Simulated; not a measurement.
# Na2Se2Cu2, B3LYP5: a self-consistent calculation at fixed positions

Program: an electronic-structure code (development build), plane waves with its own PAW datasets. The cell is a crystal's, with a point defect. It was generated, and needn't be a real material.

## Input

Lengths are in Å, energies in eV and positions fractional. Keys for the starting density, mixing and convergence are left out.

```yaml
crystal:
  lattice:
    - [4.157335, -0.013454, -0.014063]
    - [-0.013454, 4.202246, 0.003593]
    - [-0.023392, 0.005977, 6.936534]
  atoms:
    - { symbol: Na, position: [0.239882, 0.260013, 0.723762], spin: 0.0 }
    - { symbol: Se, position: [0.755861, 0.753078, 0.275507], spin: 0.0 }
    - { symbol: Na, position: [0.246405, 0.249483, 0.149854], spin: 0.0 }
    - { symbol: Se, position: [0.741313, 0.743086, 0.853282], spin: 0.0 }
    - { symbol: Cu, position: [0.74935, 0.25124, 0.496839], spin: 1.0 }
    - { symbol: Cu, position: [0.26201, 0.757244, 0.499327], spin: 1.0 }
kpoints:
  mp_grid: { grid: [3, 3, 2], shift: [0, 0, 0] }
magnetization:
  spin_polarized: true
scf:
  occupations: { method: gaussian, width: 0.0235 }
hamiltonian:
  pseudopotentials: { kind: paw }
  xc: b3lyp5
basis:
  ecutwfc: 420
```

## Result

The hybrid ran on the mesh above. Its free energy and density were then corrected to a 4×4×3 mesh, by adding the change that a BLYP run showed between the two meshes.

- Free energy: -27187.7413 eV per cell, -4531.2902 eV per atom (its zero depends on the PAW datasets)
- Valence electrons: 88
- k-points at the start of the run: 10
- Spin: collinear
- Total spin moment of the cell: about 0.0 μB

Electrons near each atom are the smooth valence density's integral over a sphere (radii in Å: Na 1.40, Se 1.40, Cu 1.40). The spheres may overlap, only waves up to 11 Å⁻¹ are summed, and the values aren't ionic charges. The spin moments are the program's own, from other spheres that don't overlap.

| Atom | Electrons | Spin moment, μB |
|---|---|---|
| Na 1 | 8.52 | 0.01 |
| Se 2 | 15.05 | 0.00 |
| Na 3 | 8.24 | 0.01 |
| Se 4 | 14.88 | -0.07 |
| Cu 5 | 18.31 | 0.03 |
| Cu 6 | 18.32 | 0.02 |

Long-wave Fourier components of the smooth valence density, as the integral over the cell of the density times exp(-iG·r), in electrons:

| h k l | d, Å | Re | Im |
|---|---|---|---|
| 0 0 1 | 6.936 | -25.8 | -1.65 |
| 0 1 0 | 4.202 | -0.14 | 11.1 |
| 1 0 0 | 4.157 | -0.90 | 11.1 |
| 0 1 1 | 3.597 | 2.40 | 1.34 |
| 0 1 -1 | 3.591 | -4.13 | 3.58 |
| 1 0 -1 | 3.576 | -2.97 | 3.05 |
| 1 0 1 | 3.555 | 4.53 | 1.73 |
| 0 0 2 | 3.468 | 7.59 | 7.14 |
| 1 -1 0 | 2.965 | 5.61 | 1.15 |
| 1 1 0 | 2.946 | -5.63 | -2.42 |
| 1 -1 -1 | 2.732 | 36.1 | 0.32 |
| 1 -1 1 | 2.720 | 34.1 | -0.74 |
| 1 1 -1 | 2.715 | -36.1 | 0.45 |
| 1 1 1 | 2.708 | -33.6 | 1.45 |

This state isn't known to be the ground state. The atoms' spin moments are those before the correction to the finer mesh.
